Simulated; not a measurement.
# Y2O2Br2, r2SCAN with spin-orbit coupling: a self-consistent calculation at fixed positions

Program: an electronic-structure code (development build), plane waves with its own PAW datasets. The cell is a known structure type with other elements put in, at an estimated volume. It was generated, and needn't be a real material.

## Input

Lengths are in Å, energies in eV and positions fractional. Keys for the starting density, mixing and convergence are left out.

```yaml
crystal:
  lattice:
    - [4.031741, 0.0, 0.0]
    - [0.0, 4.031741, 0.0]
    - [0.0, 0.0, 6.814603]
  atoms:
    - { symbol: "Y", position: [0.0, 0.5, 0.18] }
    - { symbol: "Y", position: [0.5, 0.0, 0.82] }
    - { symbol: O, position: [0.0, 0.0, 0.0] }
    - { symbol: O, position: [0.5, 0.5, 0.0] }
    - { symbol: Br, position: [0.0, 0.5, 0.64] }
    - { symbol: Br, position: [0.5, 0.0, 0.36] }
kpoints:
  mp_grid: { grid: [5, 5, 3], shift: [0.5, 0.5, 0.0] }
magnetization:
  noncollinear: true
  spin_orbit: true
scf:
  occupations: { method: fermi_dirac }
hamiltonian:
  pseudopotentials: { kind: paw_fr }
  xc: r2scan
basis:
  ecutwfc: 500
```

## Result

- Free energy: -14439.3220 eV per cell, -2406.5537 eV per atom (its zero depends on the PAW datasets)
- Energy extrapolated to zero smearing: -14439.3220 eV per cell
- Valence electrons: 48
- k-points at the start of the run: 12
- Spin: spinor wavefunctions, with every site's spin moment under 0.01 μB

Electrons near each atom are the smooth valence density's integral over a sphere (radii in Å: Y 1.40, O 0.95, Br 1.40). The spheres may overlap, only waves up to 11 Å⁻¹ are summed, and the values aren't ionic charges.

| Atom | Electrons |
|---|---|
| Y 1 | 8.77 |
| Y 2 | 8.77 |
| O 3 | 5.71 |
| O 4 | 5.71 |
| Br 5 | 6.22 |
| Br 6 | 6.22 |

Long-wave Fourier components of the smooth valence density, as its integral over the cell times exp(-iG·r), in electrons:

| h k l | d, Å | Re | Im |
|---|---|---|---|
| 0 0 1 | 6.815 | 11.9 | 0.00 |
| 0 1 1 | 3.470 | 0.00 | 5.27 |
| 0 1 -1 | 3.470 | 0.00 | -5.27 |
| 1 0 1 | 3.470 | 0.00 | -5.27 |
| 1 0 -1 | 3.470 | 0.00 | 5.27 |
| 0 0 2 | 3.407 | 1.12 | 0.00 |
| 1 1 0 | 2.851 | -6.20 | 0.00 |
| 1 -1 0 | 2.851 | -6.20 | 0.00 |
| 1 1 1 | 2.630 | 7.37 | 0.00 |
| 1 1 -1 | 2.630 | 7.37 | 0.00 |
| 1 -1 1 | 2.630 | 7.37 | 0.00 |
| 1 -1 -1 | 2.630 | 7.37 | 0.00 |
| 0 1 2 | 2.602 | 0.00 | 11.0 |
| 0 1 -2 | 2.602 | 0.00 | -11.0 |

This state isn't known to be the ground state.
